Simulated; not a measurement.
# Cu4Ge4Er3, PBE: a self-consistent calculation at fixed positions

Program: an electronic-structure code (development build), plane waves with its own PAW datasets. The cell is strained, with displaced atoms. It was generated, and needn't be a real material.

## Input

Lengths are in Å, energies in eV and positions fractional. Keys for the starting density, mixing and convergence are left out.

```yaml
crystal:
  lattice:
    - [0.117656, -0.254589, 4.379164]
    - [-0.016212, -6.657616, 0.404962]
    - [6.86493, 3.473025, -2.196711]
  atoms:
    - { symbol: Cu, position: [0.336756, 0.156949, 0.665945] }
    - { symbol: Cu, position: [0.648808, 0.879749, 0.359091] }
    - { symbol: Cu, position: [0.344132, 0.520942, 0.658013] }
    - { symbol: Cu, position: [0.64516, 0.462015, 0.33905] }
    - { symbol: Ge, position: [0.512368, 0.779155, 0.990493] }
    - { symbol: Ge, position: [0.496863, 0.203764, 0.007961] }
    - { symbol: Ge, position: [0.192067, 0.730896, 0.423002] }
    - { symbol: Ge, position: [0.782492, 0.289105, 0.587596] }
    - { symbol: Er, position: [0.009846, 0.521829, 0.031835] }
    - { symbol: Er, position: [0.120782, 0.103612, 0.273532] }
    - { symbol: Er, position: [0.847117, 0.882184, 0.750635] }
kpoints:
  mp_grid: { grid: [4, 3, 3], shift: [0.5, 0.5, 0.5] }
magnetization:
  spin_polarized: false
scf:
  occupations: { method: fermi_dirac }
  lower_state_search: "off"
hamiltonian:
  pseudopotentials: { kind: paw }
  xc: pbe
basis:
  ecutwfc: 420
```

## Result

- Free energy: -79943.3873 eV per cell, -7267.5807 eV per atom (its zero depends on the PAW datasets)
- Energy extrapolated to zero smearing: -79942.5331 eV per cell
- Valence electrons: 198
- k-points at the start of the run: 18
- Spin: not polarised

Electrons near each atom are the smooth valence density's integral over a sphere (radii in Å: Cu 1.40, Ge 1.40, Er 1.40). The spheres may overlap, only waves up to 11 Å⁻¹ are summed, and the values aren't ionic charges.

| Atom | Electrons |
|---|---|
| Cu 1 | 18.70 |
| Cu 2 | 18.70 |
| Cu 3 | 18.66 |
| Cu 4 | 18.59 |
| Ge 5 | 13.13 |
| Ge 6 | 13.09 |
| Ge 7 | 13.11 |
| Ge 8 | 13.13 |
| Er 9 | 20.12 |
| Er 10 | 20.07 |
| Er 11 | 20.01 |

Long-wave Fourier components of the smooth valence density, as its integral over the cell times exp(-iG·r), in electrons:

| h k l | d, Å | Re | Im |
|---|---|---|---|
| 0 0 1 | 6.908 | -19.6 | -1.47 |
| 0 1 -1 | 5.995 | -8.87 | 4.46 |
| 0 1 0 | 5.949 | -0.19 | 0.12 |
| 1 0 0 | 4.217 | -14.0 | 0.90 |
| 1 0 -1 | 4.085 | -0.14 | 6.27 |
| 1 1 -1 | 3.852 | 7.79 | 6.68 |
| 0 1 -2 | 3.798 | 3.60 | -8.54 |
| 0 1 1 | 3.764 | -0.62 | 4.26 |
| 0 0 2 | 3.454 | -8.59 | -0.46 |
| 1 -1 0 | 3.453 | 12.5 | -0.97 |
| 1 1 0 | 3.429 | -10.5 | 7.48 |
| 0 2 -1 | 3.311 | 1.62 | 0.97 |
| 1 1 -2 | 3.304 | -25.1 | -3.95 |
| 1 0 1 | 3.254 | 15.7 | -4.47 |

This state isn't known to be the ground state.
